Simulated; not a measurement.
# PrB8CRh2Ce, PBE: a self-consistent calculation at fixed positions

Program: an electronic-structure code (development build), plane waves with its own PAW datasets. The cell is a stack of two films. It was generated, and needn't be a real material.

## Input

Lengths are in Å, energies in eV and positions fractional. Keys for the starting density, mixing and convergence are left out.

```yaml
crystal:
  lattice:
    - [3.892407, -0.02606, -0.012203]
    - [0.02606, -4.094987, -0.002494]
    - [-0.030098, 0.006151, 9.895055]
  atoms:
    - { symbol: Pr, position: [0.212243, 0.338183, 0.285995] }
    - { symbol: B, position: [0.742347, 0.529351, 0.063264] }
    - { symbol: B, position: [0.721208, 0.15431, 0.070871] }
    - { symbol: B, position: [0.47233, 0.876387, 0.069193] }
    - { symbol: B, position: [0.031335, 0.876617, 0.063093] }
    - { symbol: B, position: [0.727918, 0.835607, 0.373559] }
    - { symbol: B, position: [0.717764, 0.861659, 0.197071] }
    - { symbol: C, position: [0.883349, 0.468909, 0.540543] }
    - { symbol: Rh, position: [0.367449, 0.43269, 0.801714] }
    - { symbol: Rh, position: [0.864249, 0.949614, 0.794349] }
    - { symbol: B, position: [0.340005, 0.921638, 0.904966] }
    - { symbol: B, position: [0.901078, 0.420974, 0.688445] }
    - { symbol: Ce, position: [0.385534, 0.955484, 0.550223] }
kpoints:
  mp_grid: { grid: [5, 5, 2], shift: [0.5, 0.5, 0.5] }
magnetization:
  spin_polarized: false
scf:
  occupations: { method: fermi_dirac }
  lower_state_search: "off"
hamiltonian:
  pseudopotentials: { kind: paw }
  xc: pbe
basis:
  ecutwfc: 420
```

## Result

- Free energy: -27811.5549 eV per cell, -2139.3504 eV per atom (its zero depends on the PAW datasets)
- Energy extrapolated to zero smearing: -27811.2871 eV per cell
- Valence electrons: 87
- k-points at the start of the run: 25
- Spin: not polarised

Electrons near each atom are the smooth valence density's integral over a sphere (radii in Å: Pr 1.40, B 1.15, C 1.06, Rh 1.40, Ce 1.40). The spheres may overlap, only waves up to 11 Å⁻¹ are summed, and the values aren't ionic charges.

| Atom | Electrons |
|---|---|
| Pr 1 | 10.42 |
| B 2 | 3.27 |
| B 3 | 3.87 |
| B 4 | 3.99 |
| B 5 | 3.35 |
| B 6 | 2.81 |
| B 7 | 3.48 |
| C 8 | 3.74 |
| Rh 9 | 16.37 |
| Rh 10 | 16.40 |
| B 11 | 2.95 |
| B 12 | 3.32 |
| Ce 13 | 9.48 |

Long-wave Fourier components of the smooth valence density, as its integral over the cell times exp(-iG·r), in electrons:

| h k l | d, Å | Re | Im |
|---|---|---|---|
| 0 0 1 | 9.895 | 3.39 | 18.7 |
| 0 0 2 | 4.947 | -18.6 | 8.27 |
| 0 1 0 | 4.095 | 4.35 | -2.08 |
| 1 0 0 | 3.892 | -1.71 | -3.12 |
| 0 1 -1 | 3.785 | 2.78 | -0.93 |
| 0 1 1 | 3.782 | -1.29 | 3.59 |
| 1 0 -1 | 3.630 | 2.09 | 4.47 |
| 1 0 1 | 3.614 | -2.27 | 2.52 |
| 0 0 3 | 3.298 | -16.2 | -8.85 |
| 0 1 -2 | 3.156 | 2.47 | 8.98 |
| 0 1 2 | 3.153 | 7.96 | 4.10 |
| 1 0 -2 | 3.068 | -8.67 | 2.79 |
| 1 0 2 | 3.050 | 1.04 | 2.83 |
| 1 1 0 | 2.840 | -3.12 | 13.4 |

This state isn't known to be the ground state.
